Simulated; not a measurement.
# Li4Sn2Zn2, HSE06: a self-consistent calculation at fixed positions

Program: an electronic-structure code (development build), plane waves with its own PAW datasets. The cell is strained, with displaced atoms. It was generated, and needn't be a real material.

## Input

Lengths are in Å, energies in eV and positions fractional. Keys for the starting density, mixing and convergence are left out.

```yaml
crystal:
  lattice:
    - [-3.311941, 6.608103, 3.311967]
    - [3.299185, -0.002554, 3.304318]
    - [3.298052, 3.297818, -0.001422]
  atoms:
    - { symbol: Li, position: [0.071645, 0.386227, 0.28963] }
    - { symbol: Li, position: [0.600474, 0.995642, 0.247112] }
    - { symbol: Li, position: [0.393638, 0.224773, 0.665395] }
    - { symbol: Li, position: [0.826331, 0.648123, 0.707686] }
    - { symbol: Sn, position: [0.971343, 0.841981, 0.099002] }
    - { symbol: Sn, position: [0.493266, 0.564606, 0.982685] }
    - { symbol: Zn, position: [0.252771, 0.768358, 0.567094] }
    - { symbol: Zn, position: [0.725006, 0.224162, 0.557284] }
kpoints:
  mp_grid: { grid: [1, 3, 3], shift: [0, 0, 0] }
magnetization:
  spin_polarized: false
scf:
  occupations: { method: fermi_dirac }
hamiltonian:
  pseudopotentials: { kind: paw }
  xc: hse06
basis:
  ecutwfc: 420
```

## Result

The hybrid ran on the mesh above. Its free energy and density were then corrected to a 3×5×5 mesh, by adding the change that a PBE run showed between the two meshes.

- Free energy: -19513.7181 eV per cell, -2439.2148 eV per atom (its zero depends on the PAW datasets)
- Valence electrons: 64
- k-points at the start of the run: 5
- Spin: not polarised

Electrons near each atom are the smooth valence density's integral over a sphere (radii in Å: Li 1.40, Sn 1.40, Zn 1.40). The spheres may overlap, only waves up to 11 Å⁻¹ are summed, and the values aren't ionic charges.

| Atom | Electrons |
|---|---|
| Li 1 | 3.09 |
| Li 2 | 2.91 |
| Li 3 | 2.84 |
| Li 4 | 3.03 |
| Sn 5 | 12.31 |
| Sn 6 | 12.27 |
| Zn 7 | 10.98 |
| Zn 8 | 11.12 |

Long-wave Fourier components of the smooth valence density, as its integral over the cell times exp(-iG·r), in electrons:

| h k l | d, Å | Re | Im |
|---|---|---|---|
| 1 0 0 | 7.641 | -2.75 | 2.77 |
| 0 1 0 | 3.986 | -1.53 | 10.7 |
| 1 0 1 | 3.980 | 1.05 | -6.76 |
| 0 1 1 | 3.979 | -3.81 | 7.16 |
| 2 0 0 | 3.820 | 1.75 | 1.83 |
| 1 -1 0 | 3.814 | -3.94 | -4.28 |
| 0 0 1 | 3.813 | -1.96 | 2.24 |
| 1 1 1 | 3.811 | 1.95 | 7.91 |
| 1 1 0 | 3.307 | 22.0 | 8.27 |
| 1 -1 -1 | 3.302 | 26.3 | 5.70 |
| 2 0 1 | 3.302 | 27.2 | -8.51 |
| 1 0 -1 | 3.033 | -1.24 | 7.79 |
| 2 -1 0 | 3.032 | 0.66 | -7.94 |
| 2 1 1 | 3.031 | 3.75 | 8.58 |

This state isn't known to be the ground state.
